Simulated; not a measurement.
# Sm2Se6Yb2, revPBE +U: a self-consistent calculation at fixed positions

Program: an electronic-structure code (development build), plane waves with its own PAW datasets. The cell matches entry 1532904 of the Crystallography Open Database, at 1.002 times its volume per atom.

## Input

Lengths are in Å, energies in eV and positions fractional. Keys for the starting density, mixing and convergence are left out.

```yaml
crystal:
  lattice:
    - [1.99041458, 6.52463703, 0.0]
    - [1.99041458, -6.52463703, 0.0]
    - [0.0, 0.0, -9.86701244]
  atoms:
    - { symbol: Sm, position: [0.7494, 0.2506, 0.75], spin: -0.63 }
    - { symbol: Sm, position: [0.2506, 0.7494, 0.25], spin: -0.63 }
    - { symbol: Se, position: [0.35482, 0.64518, 0.93481] }
    - { symbol: Se, position: [0.64518, 0.35482, 0.43481] }
    - { symbol: Se, position: [0.64518, 0.35482, 0.06519] }
    - { symbol: Se, position: [0.35482, 0.64518, 0.56519] }
    - { symbol: Se, position: [0.09061, 0.90939, 0.75] }
    - { symbol: Se, position: [0.90939, 0.09061, 0.25] }
    - { symbol: Yb, position: [0.0, 0.0, 0.0], spin: -5.42 }
    - { symbol: Yb, position: [0.0, 0.0, 0.5], spin: -5.42 }
kpoints:
  mp_grid: { grid: [5, 5, 2], shift: [0.0, 0.0, 0.0] }
magnetization:
  spin_polarized: true
scf:
  occupations: { method: fermi_dirac }
  lower_state_search: "off"
hamiltonian:
  pseudopotentials: { kind: paw }
  xc: revpbe
  hubbard:
    projectors: all-electron-ortho-atomic
    sites:
      - { species: Sm, l: f, u_eff: 6.45 }
      - { species: Yb, l: f, u_eff: 5.12 }
basis:
  ecutwfc: 420
```

## Result

- Free energy: -76963.7075 eV per cell, -7696.3707 eV per atom (its zero depends on the PAW datasets)
- Valence electrons: 176
- Spin: collinear
- Total spin moment of the cell: about -11.3 μB

Electrons near each atom are the smooth valence density's integral over a sphere (radii in Å: Sm 1.40, Se 1.40, Yb 1.40). The spheres may overlap, only waves up to 11 Å⁻¹ are summed, and the values aren't ionic charges. The spin moments are the program's own, from other spheres that don't overlap.

| Atom | Electrons | Spin moment, μB |
|---|---|---|
| Sm 1 | 13.48 | -5.06 |
| Sm 2 | 13.48 | -5.06 |
| Se 3 | 15.09 | 0.02 |
| Se 4 | 15.09 | 0.02 |
| Se 5 | 15.09 | 0.02 |
| Se 6 | 15.09 | 0.02 |
| Se 7 | 15.19 | 0.02 |
| Se 8 | 15.19 | 0.02 |
| Yb 9 | 22.03 | -0.55 |
| Yb 10 | 22.03 | -0.55 |

Long-wave Fourier components of the smooth valence density, as its integral over the cell times exp(-iG·r), in electrons:

| h k l | d, Å | Re | Im |
|---|---|---|---|
| 1 -1 0 | 6.525 | 13.9 | 0.00 |
| 1 -1 1 | 5.442 | 4.13 | 0.00 |
| 1 -1 -1 | 5.442 | -4.13 | 0.00 |
| 0 0 2 | 4.934 | 26.2 | 0.00 |
| 1 -1 2 | 3.935 | 39.4 | 0.00 |
| 1 -1 -2 | 3.935 | 39.4 | 0.00 |
| 0 1 0 | 3.808 | 27.2 | 0.00 |
| 1 0 0 | 3.808 | 27.2 | 0.00 |
| 0 1 1 | 3.552 | -8.58 | 0.00 |
| 0 1 -1 | 3.552 | 8.58 | 0.00 |
| 1 0 1 | 3.552 | 8.58 | 0.00 |
| 1 0 -1 | 3.552 | -8.58 | 0.00 |
| 2 -2 0 | 3.262 | -2.45 | 0.00 |
| 2 -2 1 | 3.097 | 25.3 | 0.00 |

A later search on this cell and these settings reached a lower state, so the state above isn't the ground state. It didn't hold when the run was restarted. An open f shell has many self-consistent states, and a run often ends in a higher one.
